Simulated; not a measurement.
# Fe2Rb2S4, PBE +U with spin-orbit coupling: a self-consistent calculation at fixed positions

Program: an electronic-structure code (development build), plane waves with its own PAW datasets. The cell is strained, with displaced atoms. It was generated, and needn't be a real material.

## Input

Lengths are in Å, energies in eV and positions fractional. Keys for the starting density, mixing and convergence are left out.

```yaml
crystal:
  lattice:
    - [3.581774, 5.89347, -0.005858]
    - [3.554308, -5.87655, 0.011949]
    - [2.005387, 0.012411, -4.99784]
  atoms:
    - { symbol: Fe, position: [0.019695, 0.023415, 0.741641], spin: 4, spin_axis: [0.37239, 0.0023, -0.92807] }
    - { symbol: Fe, position: [0.001907, 0.006007, 0.271859], spin: 4, spin_axis: [0.37239, 0.0023, -0.92807] }
    - { symbol: Rb, position: [0.351782, 0.620774, 0.779288] }
    - { symbol: Rb, position: [0.674419, 0.368238, 0.242606] }
    - { symbol: S, position: [0.264942, 0.041657, 0.925147] }
    - { symbol: S, position: [0.891374, 0.713523, 0.600402] }
    - { symbol: S, position: [0.703799, 0.909634, 0.091841] }
    - { symbol: S, position: [0.107594, 0.302551, 0.364801] }
kpoints:
  mp_grid: { grid: [3, 3, 4], shift: [0.5, 0.5, 0.5] }
magnetization:
  noncollinear: true
  spin_orbit: true
scf:
  occupations: { method: fermi_dirac, width: 0.0343 }
hamiltonian:
  pseudopotentials: { kind: paw_fr }
  xc: pbe
  hubbard:
    projectors: all-electron-ortho-atomic
    sites: [{ species: Fe, l: d, u: 5.92, j: 0.87 }]
basis:
  ecutwfc: 420
```

## Result

- Free energy: -19105.6369 eV per cell, -2388.2046 eV per atom (its zero depends on the PAW datasets)
- Energy extrapolated to zero smearing: -19105.6369 eV per cell
- Valence electrons: 74
- k-points at the start of the run: 36
- Spin: spinor wavefunctions
- Total spin moment of the cell: about (0.0, 0.0, 0.0) μB

Electrons near each atom are the smooth valence density's integral over a sphere (radii in Å: Fe 1.40, Rb 1.40, S 1.32). The spheres may overlap, only waves up to 11 Å⁻¹ are summed, and the values aren't ionic charges. The spin moments are the program's own, under a smooth weight round each atom that overlaps its neighbours', so an atom can show some of a neighbour's spin and they needn't add up to the total.

| Atom | Electrons | Spin moment (x, y, z), μB |
|---|---|---|
| Fe 1 | 15.95 | -0.32, -1.81, -2.70 |
| Fe 2 | 16.23 | 0.31, 1.77, 2.64 |
| Rb 3 | 7.47 | 0.00, 0.00, 0.00 |
| Rb 4 | 7.46 | 0.00, 0.00, 0.00 |
| S 5 | 5.53 | -0.01, -0.03, -0.06 |
| S 6 | 5.50 | 0.01, 0.02, 0.03 |
| S 7 | 5.36 | 0.00, -0.01, -0.01 |
| S 8 | 5.61 | 0.01, 0.07, 0.11 |

Eigenvalues of the Hubbard occupation matrices (spin and orbital together):

- Fe 1 3d: 0.09 0.14 0.29 0.42 0.50 0.97 0.98 0.98 0.99 1.00
- Fe 2 3d: 0.13 0.13 0.38 0.43 0.45 0.95 0.98 0.98 0.99 0.99

Long-wave Fourier components of the smooth valence density, as its integral over the cell times exp(-iG·r), in electrons:

| h k l | d, Å | Re | Im |
|---|---|---|---|
| 1 -1 0 | 5.885 | 31.5 | 1.21 |
| 1 0 0 | 5.781 | 26.9 | -1.47 |
| 0 1 0 | 5.765 | 24.8 | -1.44 |
| 0 0 1 | 5.000 | 0.09 | -1.18 |
| 1 0 1 | 4.594 | 2.65 | -2.17 |
| 0 1 1 | 4.576 | -6.00 | 1.09 |
| 1 -1 1 | 3.816 | -5.41 | 1.86 |
| 1 -1 -1 | 3.804 | -1.27 | -0.27 |
| 1 1 1 | 3.405 | 0.22 | 0.04 |
| 2 -1 0 | 3.381 | 32.0 | -2.82 |
| 1 -2 0 | 3.371 | 29.2 | 0.10 |
| 1 1 0 | 3.312 | 24.0 | -4.82 |
| 0 1 -1 | 3.289 | 11.0 | 0.67 |
| 1 0 -1 | 3.289 | -17.0 | -0.26 |

This state isn't known to be the ground state.
